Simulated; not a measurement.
# LuO5RuBa2, r2SCAN: a self-consistent calculation at fixed positions

Program: an electronic-structure code (development build), plane waves with its own PAW datasets. The cell is a crystal's, with a point defect. It was generated, and needn't be a real material.

## Input

Lengths are in Å, energies in eV and positions fractional. Keys for the starting density, mixing and convergence are left out.

```yaml
crystal:
  lattice:
    - [-0.04108, 4.070002, 4.002432]
    - [4.168697, -0.114629, 4.075981]
    - [4.190404, 4.165257, -0.136336]
  atoms:
    - { symbol: Lu, position: [0.003765, 0.992091, 0.992442] }
    - { symbol: O, position: [0.74682, 0.26861, 0.248722] }
    - { symbol: O, position: [0.271669, 0.739147, 0.73482] }
    - { symbol: O, position: [0.717934, 0.26523, 0.743635] }
    - { symbol: O, position: [0.286568, 0.269802, 0.722361] }
    - { symbol: O, position: [0.763697, 0.735251, 0.241451] }
    - { symbol: Ru, position: [0.517753, 0.49366, 0.491411] }
    - { symbol: Ba, position: [0.26099, 0.275928, 0.251304] }
    - { symbol: Ba, position: [0.76353, 0.747144, 0.749065] }
kpoints:
  mp_grid: { grid: [4, 4, 4], shift: [0.5, 0.0, 0.0] }
magnetization:
  spin_polarized: false
scf:
  occupations: { method: fermi_dirac }
  lower_state_search: "off"
hamiltonian:
  pseudopotentials: { kind: paw }
  xc: r2scan
basis:
  ecutwfc: 500
```

## Result

- Free energy: -35414.8802 eV per cell, -3934.9867 eV per atom (its zero depends on the PAW datasets)
- Energy extrapolated to zero smearing: -35414.7667 eV per cell
- Valence electrons: 91
- k-points at the start of the run: 32
- Spin: not polarised

Electrons near each atom are the smooth valence density's integral over a sphere (radii in Å: Lu 1.40, O 0.95, Ru 1.40, Ba 1.40). The spheres may overlap, only waves up to 11 Å⁻¹ are summed, and the values aren't ionic charges.

| Atom | Electrons |
|---|---|
| Lu 1 | 23.22 |
| O 2 | 5.71 |
| O 3 | 5.70 |
| O 4 | 5.72 |
| O 5 | 5.73 |
| O 6 | 5.75 |
| Ru 7 | 15.79 |
| Ba 8 | 7.38 |
| Ba 9 | 7.38 |

Long-wave Fourier components of the smooth valence density, as its integral over the cell times exp(-iG·r), in electrons:

| h k l | d, Å | Re | Im |
|---|---|---|---|
| 0 0 1 | 4.902 | 6.81 | 5.77 |
| 0 1 0 | 4.867 | 4.38 | -4.83 |
| 1 0 0 | 4.752 | 5.72 | 6.46 |
| 1 1 1 | 4.690 | 6.55 | 7.16 |
| 0 1 1 | 4.200 | 26.2 | 4.32 |
| 1 0 1 | 4.171 | 37.1 | -1.07 |
| 1 1 0 | 4.103 | 26.6 | 2.77 |
| 0 1 -1 | 3.002 | 29.2 | 0.41 |
| 1 -1 0 | 2.967 | 28.7 | -4.95 |
| 1 0 -1 | 2.958 | 19.8 | 0.88 |
| 1 1 2 | 2.952 | 28.4 | 0.96 |
| 1 2 1 | 2.913 | 19.2 | 2.25 |
| 2 1 1 | 2.853 | 27.9 | -2.08 |
| 1 -1 1 | 2.549 | 7.56 | -3.55 |

This state isn't known to be the ground state.
